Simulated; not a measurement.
# F12Sb2Mn, PBE: a self-consistent calculation at fixed positions

Program: an electronic-structure code (development build), plane waves with its own PAW datasets. The cell is a slab in vacuum. It was generated, and needn't be a real material.

## Input

Lengths are in Å, energies in eV and positions fractional. Keys for the starting density, mixing and convergence are left out.

```yaml
crystal:
  lattice:
    - [9.034725, 0.0, 0.0]
    - [0.098625, 5.296468, 0.0]
    - [0.0, 0.0, 20.70608118]
  atoms:
    - { symbol: F, position: [0.582749, 0.999506, 0.42459607] }
    - { symbol: F, position: [0.548514, 0.403658, 0.5236305] }
    - { symbol: F, position: [0.89723, 0.022663, 0.4181441] }
    - { symbol: F, position: [0.265953, 0.371484, 0.54643012] }
    - { symbol: Sb, position: [0.904051, 0.666725, 0.58093231] }
    - { symbol: Sb, position: [0.373224, 0.188256, 0.58949258] }
    - { symbol: F, position: [0.047818, 0.8688, 0.54159339] }
    - { symbol: F, position: [0.091327, 0.572951, 0.41454694] }
    - { symbol: Mn, position: [0.573439, 0.673024, 0.47872363] }
    - { symbol: F, position: [0.733078, 0.829294, 0.55385221] }
    - { symbol: F, position: [0.353317, 0.569575, 0.42226208] }
    - { symbol: F, position: [0.916454, 0.399787, 0.52293954] }
    - { symbol: F, position: [0.25079, 0.98359, 0.41050742] }
    - { symbol: F, position: [0.707769, 0.494606, 0.41824479] }
    - { symbol: F, position: [0.401789, 0.916118, 0.53725735] }
kpoints:
  mp_grid: { grid: [2, 4, 1], shift: [0.5, 0.0, 0.0] }
magnetization:
  spin_polarized: true
scf:
  occupations: { method: fermi_dirac }
hamiltonian:
  pseudopotentials: { kind: paw }
  xc: pbe
efield:
  axis: 3
  dipole_correction: true
basis:
  ecutwfc: 420
```

## Result

- Free energy: -26550.9748 eV per cell, -1770.0650 eV per atom (its zero depends on the PAW datasets)
- Energy extrapolated to zero smearing: -26550.8716 eV per cell
- Valence electrons: 129
- k-points at the start of the run: 4
- Spin: collinear
- Total spin moment of the cell: about -1.0 μB

Electrons near each atom are the smooth valence density's integral over a sphere (radii in Å: F 0.96, Sb 1.40, Mn 1.40). The spheres may overlap, only waves up to 11 Å⁻¹ are summed, and the values aren't ionic charges. The spin moments are the program's own, from other spheres that don't overlap.

| Atom | Electrons | Spin moment, μB |
|---|---|---|
| F 1 | 6.52 | 0.13 |
| F 2 | 6.76 | -0.06 |
| F 3 | 6.29 | 0.86 |
| F 4 | 6.92 | -0.02 |
| Sb 5 | 13.79 | 0.00 |
| Sb 6 | 14.36 | -0.02 |
| F 7 | 6.70 | 0.00 |
| F 8 | 6.28 | 0.87 |
| Mn 9 | 14.61 | -3.00 |
| F 10 | 6.77 | -0.02 |
| F 11 | 6.41 | 0.52 |
| F 12 | 6.70 | 0.00 |
| F 13 | 6.29 | 0.87 |
| F 14 | 6.53 | 0.01 |
| F 15 | 6.77 | -0.01 |

Long-wave Fourier components of the smooth valence density, as the integral over the cell of the density times exp(-iG·r), in electrons:

| h k l | d, Å | Re | Im |
|---|---|---|---|
| 0 0 1 | 20.706 | -117 | 1.76 |
| 0 0 2 | 10.353 | 84.6 | -3.62 |
| 1 0 0 | 9.033 | -12.6 | 1.92 |
| 1 0 1 | 8.280 | 13.7 | -0.97 |
| 1 0 -1 | 8.280 | 11.1 | -4.67 |
| 0 0 3 | 6.902 | -42.3 | 6.03 |
| 1 0 2 | 6.806 | -14.5 | 1.10 |
| 1 0 -2 | 6.806 | -9.56 | 9.00 |
| 1 0 3 | 5.484 | 14.7 | -1.14 |
| 1 0 -3 | 5.484 | 8.02 | -13.8 |
| 0 1 0 | 5.296 | -8.13 | 17.1 |
| 0 0 4 | 5.176 | 1.77 | -9.61 |
| 0 1 1 | 5.131 | 11.8 | -16.0 |
| 0 1 -1 | 5.131 | 4.88 | -16.6 |

This state isn't known to be the ground state.
